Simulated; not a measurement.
# O2Pa2Br6, PBE: a self-consistent calculation at fixed positions

Program: an electronic-structure code (development build), plane waves with its own PAW datasets. The cell is strained, with displaced atoms. It was generated, and needn't be a real material.

## Input

Lengths are in Å, energies in eV and positions fractional. Keys for the starting density, mixing and convergence are left out.

```yaml
crystal:
  lattice:
    - [0.029407, 3.887819, 0.024485]
    - [8.468417, -1.879676, 0.36666]
    - [3.376459, -0.025606, -8.127201]
  atoms:
    - { symbol: O, position: [0.733026, 0.46217, 0.581621] }
    - { symbol: O, position: [0.275776, 0.539828, 0.424411] }
    - { symbol: Pa, position: [0.199753, 0.393426, 0.688334] }
    - { symbol: Pa, position: [0.801497, 0.605836, 0.315518] }
    - { symbol: Br, position: [0.333633, 0.662525, 0.743233] }
    - { symbol: Br, position: [0.669578, 0.344032, 0.246236] }
    - { symbol: Br, position: [0.617392, 0.232344, 0.930992] }
    - { symbol: Br, position: [0.379414, 0.763764, 0.066659] }
    - { symbol: Br, position: [0.041493, 0.088092, 0.652624] }
    - { symbol: Br, position: [0.959179, 0.900698, 0.352069] }
kpoints:
  mp_grid: { grid: [5, 3, 2], shift: [0.5, 0.5, 0.5] }
magnetization:
  spin_polarized: false
scf:
  occupations: { method: fermi_dirac }
  lower_state_search: "off"
hamiltonian:
  pseudopotentials: { kind: paw }
  xc: pbe
basis:
  ecutwfc: 420
```

## Result

- Free energy: -45144.2553 eV per cell, -4514.4255 eV per atom (its zero depends on the PAW datasets)
- Energy extrapolated to zero smearing: -45144.2552 eV per cell
- Valence electrons: 80
- k-points at the start of the run: 15
- Spin: not polarised

Electrons near each atom are the smooth valence density's integral over a sphere (radii in Å: O 0.95, Pa 1.40, Br 1.40). The spheres may overlap, only waves up to 11 Å⁻¹ are summed, and the values aren't ionic charges.

| Atom | Electrons |
|---|---|
| O 1 | 5.84 |
| O 2 | 5.84 |
| Pa 3 | 9.97 |
| Pa 4 | 9.97 |
| Br 5 | 6.21 |
| Br 6 | 6.20 |
| Br 7 | 6.13 |
| Br 8 | 6.12 |
| Br 9 | 6.08 |
| Br 10 | 6.12 |

Long-wave Fourier components of the smooth valence density, as its integral over the cell times exp(-iG·r), in electrons:

| h k l | d, Å | Re | Im |
|---|---|---|---|
| 0 0 1 | 8.269 | -14.9 | 0.49 |
| 0 1 0 | 7.978 | -23.4 | 0.55 |
| 0 1 1 | 7.078 | 24.8 | -0.45 |
| 0 1 -1 | 4.956 | -0.78 | -0.92 |
| 0 1 2 | 4.325 | -0.82 | 0.70 |
| 0 2 1 | 4.199 | -19.0 | 0.45 |
| 0 0 2 | 4.135 | -10.2 | -0.40 |
| 0 2 0 | 3.989 | 3.81 | 0.03 |
| 1 0 0 | 3.793 | 0.70 | -0.01 |
| 1 -1 0 | 3.761 | 1.20 | -0.31 |
| 1 -1 -1 | 3.549 | 2.56 | 0.02 |
| 1 0 1 | 3.543 | 2.44 | 0.09 |
| 0 2 2 | 3.539 | 6.70 | -0.97 |
| 1 0 -1 | 3.360 | -19.5 | 0.04 |

This state isn't known to be the ground state.
